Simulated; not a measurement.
# Re2C2Bi, r2SCAN: a self-consistent calculation at fixed positions

Program: an electronic-structure code (development build), plane waves with its own PAW datasets. The cell is a known structure type with other elements put in, at an estimated volume. It was generated, and needn't be a real material.

## Input

Lengths are in Å, energies in eV and positions fractional. Keys for the starting density, mixing and convergence are left out.

```yaml
crystal:
  lattice:
    - [3.66219, 0.0, 0.0]
    - [-1.831095, 3.171552, 0.0]
    - [0.0, 0.0, 6.308249]
  atoms:
    - { symbol: Re, position: [0.33333, 0.66667, 0.3773] }
    - { symbol: Re, position: [0.66667, 0.33333, 0.6227] }
    - { symbol: C, position: [0.33333, 0.66667, 0.7346] }
    - { symbol: C, position: [0.66667, 0.33333, 0.2654] }
    - { symbol: Bi, position: [0.0, 0.0, 0.0] }
kpoints:
  mp_grid: { grid: [6, 6, 3], shift: [0.0, 0.0, 0.5] }
magnetization:
  spin_polarized: false
scf:
  occupations: { method: fermi_dirac }
  lower_state_search: "off"
hamiltonian:
  pseudopotentials: { kind: paw }
  xc: r2scan
basis:
  ecutwfc: 500
```

## Result

- Free energy: -34670.2195 eV per cell, -6934.0439 eV per atom (its zero depends on the PAW datasets)
- Energy extrapolated to zero smearing: -34670.1544 eV per cell
- Valence electrons: 53
- k-points at the start of the run: 17
- Spin: not polarised

Electrons near each atom are the smooth valence density's integral over a sphere (radii in Å: Re 1.40, C 1.06, Bi 1.40). The spheres may overlap, only waves up to 11 Å⁻¹ are summed, and the values aren't ionic charges.

| Atom | Electrons |
|---|---|
| Re 1 | 13.92 |
| Re 2 | 13.92 |
| C 3 | 3.75 |
| C 4 | 3.75 |
| Bi 5 | 12.75 |

Long-wave Fourier components of the smooth valence density, as its integral over the cell times exp(-iG·r), in electrons:

| h k l | d, Å | Re | Im |
|---|---|---|---|
| 0 0 1 | 6.308 | -6.58 | 0.00 |
| 1 0 0 | 3.172 | -2.93 | 0.00 |
| 1 -1 0 | 3.172 | -2.93 | 0.00 |
| 0 1 0 | 3.172 | -2.93 | 0.00 |
| 0 0 2 | 3.154 | 4.01 | 0.00 |
| 1 0 1 | 2.834 | 7.61 | 0.00 |
| 1 0 -1 | 2.834 | 18.7 | 0.00 |
| 1 -1 1 | 2.834 | 18.7 | 0.00 |
| 1 -1 -1 | 2.834 | 7.61 | 0.00 |
| 0 1 1 | 2.834 | 18.7 | 0.00 |
| 0 1 -1 | 2.834 | 7.61 | 0.00 |
| 0 1 2 | 2.236 | -2.39 | 0.00 |
| 0 1 -2 | 2.236 | 15.8 | 0.00 |
| 1 0 2 | 2.236 | 15.8 | 0.00 |

This state isn't known to be the ground state.
